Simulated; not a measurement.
# B4, r2SCAN: a self-consistent calculation at fixed positions

Program: an electronic-structure code (development build), plane waves with its own PAW datasets. The cell is a known structure type with other elements put in, at an estimated volume. It was generated, and needn't be a real material.

## Input

Lengths are in Å, energies in eV and positions fractional. Keys for the starting density, mixing and convergence are left out.

```yaml
crystal:
  lattice:
    - [0.0, 2.653159, 0.0]
    - [4.936179, -1.32658, 0.0]
    - [0.0, 0.0, -5.164185]
  atoms:
    - { symbol: B, position: [0.135, 0.0, 0.89] }
    - { symbol: B, position: [0.365, 0.0, 0.39] }
    - { symbol: B, position: [0.865, 0.0, 0.11] }
    - { symbol: B, position: [0.635, 0.0, 0.61] }
kpoints:
  mp_grid: { grid: [7, 4, 4], shift: [0.0, 0.5, 0.0] }
magnetization:
  spin_polarized: false
scf:
  occupations: { method: fermi_dirac }
  lower_state_search: "off"
hamiltonian:
  pseudopotentials: { kind: paw }
  xc: r2scan
basis:
  ecutwfc: 500
```

## Result

- Free energy: -616.5699 eV per cell, -154.1425 eV per atom (its zero depends on the PAW datasets)
- Energy extrapolated to zero smearing: -616.5214 eV per cell
- Valence electrons: 12
- k-points at the start of the run: 42
- Spin: not polarised

Electrons near each atom are the smooth valence density's integral over a sphere (radii in Å: B 1.15). The spheres may overlap, only waves up to 11 Å⁻¹ are summed, and the values aren't ionic charges.

| Atom | Electrons |
|---|---|
| B 1 | 3.15 |
| B 2 | 3.15 |
| B 3 | 3.15 |
| B 4 | 3.15 |

Long-wave Fourier components of the smooth valence density, as its integral over the cell times exp(-iG·r), in electrons:

| h k l | d, Å | Re | Im |
|---|---|---|---|
| 0 1 0 | 4.936 | 8.79 | 0.00 |
| 0 0 2 | 2.582 | 1.04 | 0.00 |
| 0 2 0 | 2.468 | 3.91 | 0.00 |
| 1 0 1 | 2.295 | 1.92 | 0.00 |
| 1 0 -1 | 2.295 | 1.92 | 0.00 |
| 1 -1 1 | 2.295 | 1.92 | 0.00 |
| 1 -1 -1 | 2.295 | 1.92 | 0.00 |
| 0 1 2 | 2.288 | 0.85 | 0.00 |
| 0 1 -2 | 2.288 | 0.85 | 0.00 |
| 1 1 1 | 1.918 | 1.24 | 0.00 |
| 1 1 -1 | 1.918 | 1.24 | 0.00 |
| 1 -2 1 | 1.918 | 1.24 | 0.00 |
| 1 -2 -1 | 1.918 | 1.24 | 0.00 |
| 1 0 2 | 1.819 | 0.51 | 0.00 |

This state isn't known to be the ground state.
